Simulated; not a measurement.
# TeTh, a composed functional: a self-consistent calculation at fixed positions

Program: an electronic-structure code (development build), plane waves with its own PAW datasets. The cell is a known structure type with other elements put in, at an estimated volume, with no exact symmetry. It was generated, and needn't be a real material.

## Input

Lengths are in Å, energies in eV and positions fractional. Keys for the starting density, mixing and convergence are left out.

```yaml
crystal:
  lattice:
    - [-0.00259825, 3.07258841, 3.11828063]
    - [3.09369165, 0.04830826, 3.06737412]
    - [3.10396111, 3.03195135, 0.03803979]
  atoms:
    - { symbol: Te, position: [0.487887, 0.500338, 0.483158] }
    - { symbol: Th, position: [0.986412, 0.990011, 0.014718] }
kpoints:
  mp_grid: { grid: [5, 5, 5], shift: [0.5, 0.0, 0.0] }
magnetization:
  spin_polarized: false
scf:
  occupations: { method: gaussian, width: 0.038 }
  lower_state_search: "off"
hamiltonian:
  pseudopotentials: { kind: paw }
  xc:
    exchange: { pbe: { weight: 1.0, kappa: 0.788, mu: 0.1625 } }
    correlation: lyp
basis:
  ecutwfc: 420
```

## Result

- Free energy: -20025.3148 eV per cell, -10012.6574 eV per atom (its zero depends on the PAW datasets)
- Energy extrapolated to zero smearing: -20025.3141 eV per cell
- Valence electrons: 28
- k-points at the start of the run: 63
- Spin: not polarised

Electrons near each atom are the smooth valence density's integral over a sphere (radii in Å: Te 1.40, Th 1.40). The spheres may overlap, only waves up to 11 Å⁻¹ are summed, and the values aren't ionic charges.

| Atom | Electrons |
|---|---|
| Te 1 | 14.47 |
| Th 2 | 8.67 |

Long-wave Fourier components of the smooth valence density, as its integral over the cell times exp(-iG·r), in electrons:

| h k l | d, Å | Re | Im |
|---|---|---|---|
| 1 0 0 | 3.578 | -5.60 | -0.38 |
| 1 1 1 | 3.574 | -5.42 | -1.66 |
| 0 0 1 | 3.514 | -5.57 | -1.62 |
| 0 1 0 | 3.499 | -5.62 | 0.35 |
| 0 1 1 | 3.100 | 13.7 | 0.87 |
| 1 1 0 | 3.073 | 13.5 | 1.30 |
| 1 0 1 | 3.027 | 13.2 | 1.67 |
| 2 1 1 | 2.189 | 8.06 | 1.93 |
| 1 0 -1 | 2.187 | 8.29 | 0.07 |
| 1 2 1 | 2.178 | 8.15 | 1.37 |
| 1 1 2 | 2.169 | 7.91 | 1.82 |
| 1 -1 0 | 2.163 | 8.11 | 0.55 |
| 0 1 -1 | 2.126 | 7.84 | -0.49 |
| 1 -1 -1 | 1.870 | -4.68 | 0.21 |

This state isn't known to be the ground state.
